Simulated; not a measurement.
# Si2Mo2PrCl, PBE: a self-consistent calculation at fixed positions

Program: an electronic-structure code (development build), plane waves with its own PAW datasets. The cell is a known structure type with other elements put in, then strained and with its atoms displaced. It was generated, and needn't be a real material.

## Input

Lengths are in Å, energies in eV and positions fractional. Keys for the starting density, mixing and convergence are left out.

```yaml
crystal:
  lattice:
    - [4.472714, 0.029255, 0.033455]
    - [0.029255, 4.459613, 0.080365]
    - [0.042946, 0.103163, 5.795213]
  atoms:
    - { symbol: Si, position: [0.510359, 0.495435, 0.275587] }
    - { symbol: Si, position: [0.466459, 0.513302, 0.723877] }
    - { symbol: Mo, position: [0.02493, 0.489557, 0.956183] }
    - { symbol: Mo, position: [0.473267, 0.954571, 0.961331] }
    - { symbol: Pr, position: [0.989397, 0.020709, 0.475608] }
    - { symbol: Cl, position: [0.994357, 0.00345, 0.992095] }
kpoints:
  mp_grid: { grid: [4, 4, 3], shift: [0.5, 0.5, 0.0] }
magnetization:
  spin_polarized: false
scf:
  occupations: { method: fermi_dirac }
  lower_state_search: "off"
hamiltonian:
  pseudopotentials: { kind: paw }
  xc: pbe
basis:
  ecutwfc: 420
```

## Result

- Free energy: -19196.9209 eV per cell, -3199.4868 eV per atom (its zero depends on the PAW datasets)
- Energy extrapolated to zero smearing: -19196.6681 eV per cell
- Valence electrons: 56
- k-points at the start of the run: 24
- Spin: not polarised

Electrons near each atom are the smooth valence density's integral over a sphere (radii in Å: Si 1.40, Mo 1.40, Pr 1.40, Cl 1.28). The spheres may overlap, only waves up to 11 Å⁻¹ are summed, and the values aren't ionic charges.

| Atom | Electrons |
|---|---|
| Si 1 | 3.18 |
| Si 2 | 3.54 |
| Mo 3 | 12.99 |
| Mo 4 | 12.98 |
| Pr 5 | 10.37 |
| Cl 6 | 7.00 |

Long-wave Fourier components of the smooth valence density, as its integral over the cell times exp(-iG·r), in electrons:

| h k l | d, Å | Re | Im |
|---|---|---|---|
| 0 0 1 | 5.792 | 17.5 | 4.78 |
| 1 0 0 | 4.472 | 8.97 | -3.05 |
| 0 1 0 | 4.457 | 8.42 | 1.19 |
| 0 1 1 | 3.595 | -3.23 | 1.49 |
| 1 0 1 | 3.565 | -0.95 | -3.73 |
| 1 0 -1 | 3.515 | -3.49 | -2.59 |
| 0 1 -1 | 3.473 | -1.57 | 3.89 |
| 1 1 0 | 3.177 | -3.45 | -3.14 |
| 1 -1 0 | 3.137 | -4.27 | 4.46 |
| 0 0 2 | 2.896 | 19.2 | 9.28 |
| 1 1 1 | 2.829 | -15.0 | -6.34 |
| 1 -1 -1 | 2.776 | -14.6 | 5.78 |
| 1 1 -1 | 2.744 | -15.2 | 1.95 |
| 1 -1 1 | 2.741 | -16.1 | -2.60 |

This state isn't known to be the ground state.
